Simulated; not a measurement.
# Mg7Pt2Si2Br6, PBE: a self-consistent calculation at fixed positions

Program: an electronic-structure code (development build), plane waves with its own PAW datasets. The cell is a stack of two films. It was generated, and needn't be a real material.

## Input

Lengths are in Å, energies in eV and positions fractional. Keys for the starting density, mixing and convergence are left out.

```yaml
crystal:
  lattice:
    - [4.200123, -0.002557, 0.096253]
    - [-2.105256, 8.127979, 0.008839]
    - [0.281409, 0.081998, 12.271937]
  atoms:
    - { symbol: Mg, position: [0.866827, 0.261832, 0.028887] }
    - { symbol: Mg, position: [0.547961, 0.62611, 0.31222] }
    - { symbol: Mg, position: [0.998102, 0.545656, 0.143725] }
    - { symbol: Mg, position: [0.258687, 0.073734, 0.087727] }
    - { symbol: Pt, position: [0.145877, 0.830187, 0.260068] }
    - { symbol: Pt, position: [0.406256, 0.353725, 0.205014] }
    - { symbol: Si, position: [0.664808, 0.878756, 0.146167] }
    - { symbol: Si, position: [0.885908, 0.297385, 0.317345] }
    - { symbol: Mg, position: [0.773713, 0.116728, 0.452601] }
    - { symbol: Mg, position: [0.366536, 0.339431, 0.655476] }
    - { symbol: Mg, position: [0.985147, 0.555208, 0.859372] }
    - { symbol: Br, position: [0.133029, 0.857637, 0.436378] }
    - { symbol: Br, position: [0.753457, 0.073298, 0.639701] }
    - { symbol: Br, position: [0.352517, 0.2865, 0.842695] }
    - { symbol: Br, position: [0.408366, 0.387883, 0.472467] }
    - { symbol: Br, position: [0.018819, 0.609768, 0.673509] }
    - { symbol: Br, position: [0.628619, 0.821215, 0.874558] }
kpoints:
  mp_grid: { grid: [5, 3, 2], shift: [0.5, 0.0, 0.5] }
magnetization:
  spin_polarized: false
scf:
  occupations: { method: fermi_dirac }
  lower_state_search: "off"
hamiltonian:
  pseudopotentials: { kind: paw }
  xc: pbe
basis:
  ecutwfc: 420
```

## Result

- Free energy: -56490.0609 eV per cell, -3322.9448 eV per atom (its zero depends on the PAW datasets)
- Energy extrapolated to zero smearing: -56489.9669 eV per cell
- Valence electrons: 156
- k-points at the start of the run: 15
- Spin: not polarised

Electrons near each atom are the smooth valence density's integral over a sphere (radii in Å: Mg 1.40, Pt 1.40, Si 1.40, Br 1.40). The spheres may overlap, only waves up to 11 Å⁻¹ are summed, and the values aren't ionic charges.

| Atom | Electrons |
|---|---|
| Mg 1 | 8.92 |
| Mg 2 | 9.02 |
| Mg 3 | 9.02 |
| Mg 4 | 9.04 |
| Pt 5 | 17.31 |
| Pt 6 | 17.06 |
| Si 7 | 3.12 |
| Si 8 | 3.30 |
| Mg 9 | 9.25 |
| Mg 10 | 9.13 |
| Mg 11 | 8.88 |
| Br 12 | 6.44 |
| Br 13 | 6.13 |
| Br 14 | 6.15 |
| Br 15 | 6.23 |
| Br 16 | 6.14 |
| Br 17 | 6.01 |

Long-wave Fourier components of the smooth valence density, as its integral over the cell times exp(-iG·r), in electrons:

| h k l | d, Å | Re | Im |
|---|---|---|---|
| 0 0 1 | 12.261 | 4.54 | -33.7 |
| 0 1 0 | 8.126 | -14.0 | -13.0 |
| 0 1 1 | 6.817 | 1.25 | -6.12 |
| 0 1 -1 | 6.731 | -14.3 | 0.04 |
| 0 0 2 | 6.131 | -23.1 | -8.78 |
| 0 1 2 | 4.927 | -2.21 | -17.2 |
| 0 1 -2 | 4.862 | 38.4 | -20.1 |
| 0 0 3 | 4.087 | -10.2 | 8.41 |
| 1 -1 0 | 4.065 | 2.23 | -13.7 |
| 0 2 0 | 4.063 | -8.69 | 10.4 |
| 1 0 0 | 4.062 | 4.60 | -14.0 |
| 1 0 1 | 3.912 | -3.28 | -1.01 |
| 1 -1 1 | 3.907 | -21.7 | -12.0 |
| 0 2 1 | 3.873 | 12.3 | 4.77 |

This state isn't known to be the ground state.
